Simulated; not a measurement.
# Sb2Te2I2, ωPBEh: a self-consistent calculation at fixed positions

Program: an electronic-structure code (development build), plane waves with its own PAW datasets. The cell is strained, with displaced atoms. It was generated, and needn't be a real material.

## Input

Lengths are in Å, energies in eV and positions fractional. Keys for the starting density, mixing and convergence are left out.

```yaml
crystal:
  lattice:
    - [7.621623, -0.000195, -2.9e-05]
    - [0.411742, 6.005782, 3.958437]
    - [-1.186183, -1.022546, 3.958333]
  atoms:
    - { symbol: Sb, position: [0.748999, 0.529967, 0.585546] }
    - { symbol: Sb, position: [0.26638, 0.482917, 0.419885] }
    - { symbol: Te, position: [0.087665, 0.238375, 0.914425] }
    - { symbol: Te, position: [0.895447, 0.737191, 0.110942] }
    - { symbol: I, position: [0.633163, 0.231145, 0.168076] }
    - { symbol: I, position: [0.356214, 0.799493, 0.765028] }
kpoints:
  mp_grid: { grid: [2, 2, 3], shift: [0, 0, 0] }
magnetization:
  spin_polarized: false
scf:
  occupations: { method: fermi_dirac }
hamiltonian:
  pseudopotentials: { kind: paw }
  xc: wpbeh
basis:
  ecutwfc: 420
```

## Result

The hybrid ran on the mesh above. Its free energy and density were then corrected to a 3×3×5 mesh, by adding the change that a PBE run showed between the two meshes.

- Free energy: -41961.3103 eV per cell, -6993.5517 eV per atom (its zero depends on the PAW datasets)
- Valence electrons: 96
- k-points at the start of the run: 8
- Spin: not polarised

Electrons near each atom are the smooth valence density's integral over a sphere (radii in Å: Sb 1.40, Te 1.40, I 1.40). The spheres may overlap, only waves up to 11 Å⁻¹ are summed, and the values aren't ionic charges.

| Atom | Electrons |
|---|---|
| Sb 1 | 12.94 |
| Sb 2 | 12.78 |
| Te 3 | 13.99 |
| Te 4 | 14.10 |
| I 5 | 15.08 |
| I 6 | 15.06 |

Long-wave Fourier components of the smooth valence density, as its integral over the cell times exp(-iG·r), in electrons:

| h k l | d, Å | Re | Im |
|---|---|---|---|
| 1 0 0 | 7.235 | 2.33 | 0.68 |
| 0 1 0 | 6.805 | -19.6 | 0.39 |
| 1 1 0 | 5.381 | 0.08 | -2.86 |
| 1 -1 0 | 4.619 | -4.81 | -3.42 |
| 1 0 -1 | 3.959 | -3.09 | 4.67 |
| 0 1 1 | 3.958 | 8.44 | -3.43 |
| 0 0 1 | 3.868 | 7.31 | 0.37 |
| 1 -1 -1 | 3.865 | 11.7 | 0.70 |
| 2 0 0 | 3.618 | -16.1 | 2.41 |
| 2 1 0 | 3.416 | -22.4 | -5.50 |
| 0 2 0 | 3.402 | -21.9 | -0.75 |
| 1 2 0 | 3.276 | 7.84 | -6.96 |
| 1 1 1 | 3.180 | 30.5 | 1.92 |
| 2 0 -1 | 3.178 | 28.5 | -4.72 |

This state isn't known to be the ground state.
